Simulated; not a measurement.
# Ru2Si2Gd2, PBE: a self-consistent calculation at fixed positions

Program: an electronic-structure code (development build), plane waves with its own PAW datasets. The cell is strained, with displaced atoms. It was generated, and needn't be a real material.

## Input

Lengths are in Å, energies in eV and positions fractional. Keys for the starting density, mixing and convergence are left out.

```yaml
crystal:
  lattice:
    - [4.259948, 0.045465, -0.057586]
    - [0.045465, 4.027463, 0.081765]
    - [-0.090884, 0.129046, 6.26766]
  atoms:
    - { symbol: Ru, position: [0.763645, 0.220819, 0.991022] }
    - { symbol: Ru, position: [0.261283, 0.756036, 0.99576] }
    - { symbol: Si, position: [0.26587, 0.263565, 0.175902] }
    - { symbol: Si, position: [0.739442, 0.756114, 0.834636] }
    - { symbol: Gd, position: [0.267279, 0.294468, 0.675045] }
    - { symbol: Gd, position: [0.708512, 0.77346, 0.323478] }
kpoints:
  mp_grid: { grid: [4, 5, 3], shift: [0.0, 0.0, 0.0] }
magnetization:
  spin_polarized: false
scf:
  occupations: { method: fermi_dirac }
  lower_state_search: "off"
hamiltonian:
  pseudopotentials: { kind: paw }
  xc: pbe
basis:
  ecutwfc: 420
```

## Result

- Free energy: -31682.7674 eV per cell, -5280.4612 eV per atom (its zero depends on the PAW datasets)
- Energy extrapolated to zero smearing: -31681.9741 eV per cell
- Valence electrons: 76
- k-points at the start of the run: 31
- Spin: not polarised

Electrons near each atom are the smooth valence density's integral over a sphere (radii in Å: Ru 1.40, Si 1.40, Gd 1.40). The spheres may overlap, only waves up to 11 Å⁻¹ are summed, and the values aren't ionic charges.

| Atom | Electrons |
|---|---|
| Ru 1 | 15.79 |
| Ru 2 | 15.78 |
| Si 3 | 4.07 |
| Si 4 | 4.36 |
| Gd 5 | 16.03 |
| Gd 6 | 16.05 |

Long-wave Fourier components of the smooth valence density, as its integral over the cell times exp(-iG·r), in electrons:

| h k l | d, Å | Re | Im |
|---|---|---|---|
| 0 0 1 | 6.262 | 17.3 | 1.01 |
| 1 0 0 | 4.258 | -5.16 | -0.38 |
| 0 1 0 | 4.024 | 0.90 | 0.56 |
| 1 0 -1 | 3.569 | -15.8 | -1.39 |
| 1 0 1 | 3.475 | 19.6 | 2.02 |
| 0 1 1 | 3.451 | 21.2 | -3.92 |
| 0 1 -1 | 3.324 | -14.7 | 4.30 |
| 0 0 2 | 3.131 | 5.46 | 1.66 |
| 1 1 0 | 2.959 | -3.03 | 2.85 |
| 1 -1 0 | 2.892 | 3.02 | 8.73 |
| 1 1 1 | 2.686 | 20.7 | 0.18 |
| 1 -1 -1 | 2.676 | -26.1 | 0.49 |
| 1 1 -1 | 2.664 | 28.6 | -2.50 |
| 1 -1 1 | 2.578 | -21.8 | 0.11 |

This state isn't known to be the ground state.
